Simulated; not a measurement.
# NbNaS2, CAM-B3LYP: a self-consistent calculation at fixed positions

Program: an electronic-structure code (development build), plane waves with its own PAW datasets. The cell is a known structure type with other elements put in, at an estimated volume. It was generated, and needn't be a real material.

## Input

Lengths are in Å, energies in eV and positions fractional. Keys for the starting density, mixing and convergence are left out.

```yaml
crystal:
  lattice:
    - [0.0, -1.843732, 3.049437]
    - [0.916289, -3.443669, 0.0]
    - [6.929278, 0.0, 0.0]
  atoms:
    - { symbol: Nb, position: [0.0, 0.0, 0.0], spin: 1.0 }
    - { symbol: Na, position: [0.5, 0.0, 0.5], spin: 0.0 }
    - { symbol: S, position: [0.264, 0.472, 0.792], spin: 0.0 }
    - { symbol: S, position: [0.736, 0.528, 0.208], spin: 0.0 }
kpoints:
  mp_grid: { grid: [6, 6, 3], shift: [0, 0, 0] }
magnetization:
  spin_polarized: true
scf:
  occupations: { method: fermi_dirac }
hamiltonian:
  pseudopotentials: { kind: paw }
  xc: cam_b3lyp
basis:
  ecutwfc: 420
```

## Result

- Free energy: -7874.5799 eV per cell, -1968.6450 eV per atom (its zero depends on the PAW datasets)
- Energy extrapolated to zero smearing: -7874.5799 eV per cell
- Valence electrons: 34
- k-points at the start of the run: 34
- Spin: collinear
- Total spin moment of the cell: about 0.0 μB

Electrons near each atom are the smooth valence density's integral over a sphere (radii in Å: Nb 1.40, Na 1.40, S 1.32). The spheres may overlap, only waves up to 11 Å⁻¹ are summed, and the values aren't ionic charges. The spin moments are the program's own, from other spheres that don't overlap.

| Atom | Electrons | Spin moment, μB |
|---|---|---|
| Nb 1 | 11.42 | 0.01 |
| Na 2 | 8.32 | 0.00 |
| S 3 | 5.64 | -0.02 |
| S 4 | 5.64 | -0.02 |

Long-wave Fourier components of the smooth valence density, as the integral over the cell of the density times exp(-iG·r), in electrons:

| h k l | d, Å | Re | Im |
|---|---|---|---|
| 0 0 1 | 6.617 | 5.52 | 0.00 |
| 0 0 2 | 3.308 | 8.83 | 0.00 |
| 0 1 1 | 3.049 | -0.30 | 0.00 |
| 1 0 0 | 3.049 | -0.26 | 0.00 |
| 1 1 0 | 3.049 | -0.26 | 0.00 |
| 0 1 0 | 2.947 | 8.01 | 0.00 |
| 1 0 -1 | 2.947 | 8.09 | 0.00 |
| 1 1 1 | 2.947 | 8.09 | 0.00 |
| 1 0 1 | 2.621 | 15.8 | 0.00 |
| 1 1 -1 | 2.621 | 15.8 | 0.00 |
| 0 1 2 | 2.621 | 15.9 | 0.00 |
| 0 1 -1 | 2.437 | -2.45 | 0.00 |
| 1 0 -2 | 2.437 | -2.29 | 0.00 |
| 1 1 2 | 2.437 | -2.29 | 0.00 |

This state isn't known to be the ground state.
